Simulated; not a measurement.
# Mn2N2, r2SCAN: a self-consistent calculation at fixed positions

Program: an electronic-structure code (development build), plane waves with its own PAW datasets. The cell is a known structure type with other elements put in, at an estimated volume. It was generated, and needn't be a real material.

## Input

Lengths are in Å, energies in eV and positions fractional. Keys for the starting density, mixing and convergence are left out.

```yaml
crystal:
  lattice:
    - [4.19155129, 2.09577564, 2.09577564]
    - [2.09577564, 4.19155129, 2.09577564]
    - [2.09577564, 2.09577564, 4.19155129]
  atoms:
    - { symbol: Mn, position: [0.0, 0.0, 0.0], spin: 4.0 }
    - { symbol: Mn, position: [0.5, 0.5, 0.5], spin: 4.0 }
    - { symbol: "N", position: [0.25, 0.25, 0.25] }
    - { symbol: "N", position: [0.75, 0.75, 0.75] }
kpoints:
  mp_grid: { grid: [7, 7, 7], shift: [0.5, 0.5, 0.5] }
magnetization:
  spin_polarized: true
scf:
  occupations: { method: fermi_dirac, width: 0.013 }
hamiltonian:
  pseudopotentials: { kind: paw }
  xc: r2scan
basis:
  ecutwfc: 500
```

## Result

- Free energy: -8579.7245 eV per cell, -2144.9311 eV per atom (its zero depends on the PAW datasets)
- Energy extrapolated to zero smearing: -8579.7236 eV per cell
- Valence electrons: 40
- k-points at the start of the run: 44
- Spin: collinear
- Total spin moment of the cell: about 7.3 μB

Electrons near each atom are the smooth valence density's integral over a sphere (radii in Å: Mn 1.40, N 1.02). The spheres may overlap, only waves up to 11 Å⁻¹ are summed, and the values aren't ionic charges. The spin moments are the program's own, from other spheres that don't overlap.

| Atom | Electrons | Spin moment, μB |
|---|---|---|
| Mn 1 | 14.90 | 3.28 |
| Mn 2 | 14.90 | 3.28 |
| N 3 | 5.00 | 0.01 |
| N 4 | 5.00 | 0.01 |

Long-wave Fourier components of the smooth valence density, as its integral over the cell times exp(-iG·r), in electrons:

| h k l | d, Å | Re | Im |
|---|---|---|---|
| 0 1 1 | 2.420 | 12.3 | 0.00 |
| 1 0 1 | 2.420 | 12.3 | 0.00 |
| 1 1 0 | 2.420 | 12.3 | 0.00 |
| 2 2 2 | 2.420 | 12.3 | 0.00 |
| 1 2 1 | 2.096 | 20.2 | 0.00 |
| 2 1 1 | 2.096 | 20.2 | 0.00 |
| 1 1 2 | 2.096 | 20.2 | 0.00 |
| 1 -1 0 | 1.482 | 12.2 | 0.00 |
| 0 1 -1 | 1.482 | 12.2 | 0.00 |
| 1 0 -1 | 1.482 | 12.2 | 0.00 |
| 3 3 2 | 1.482 | 12.2 | 0.00 |
| 2 3 3 | 1.482 | 12.2 | 0.00 |
| 3 2 3 | 1.482 | 12.2 | 0.00 |
| 0 2 0 | 1.264 | 6.60 | 0.00 |

This state isn't known to be the ground state.
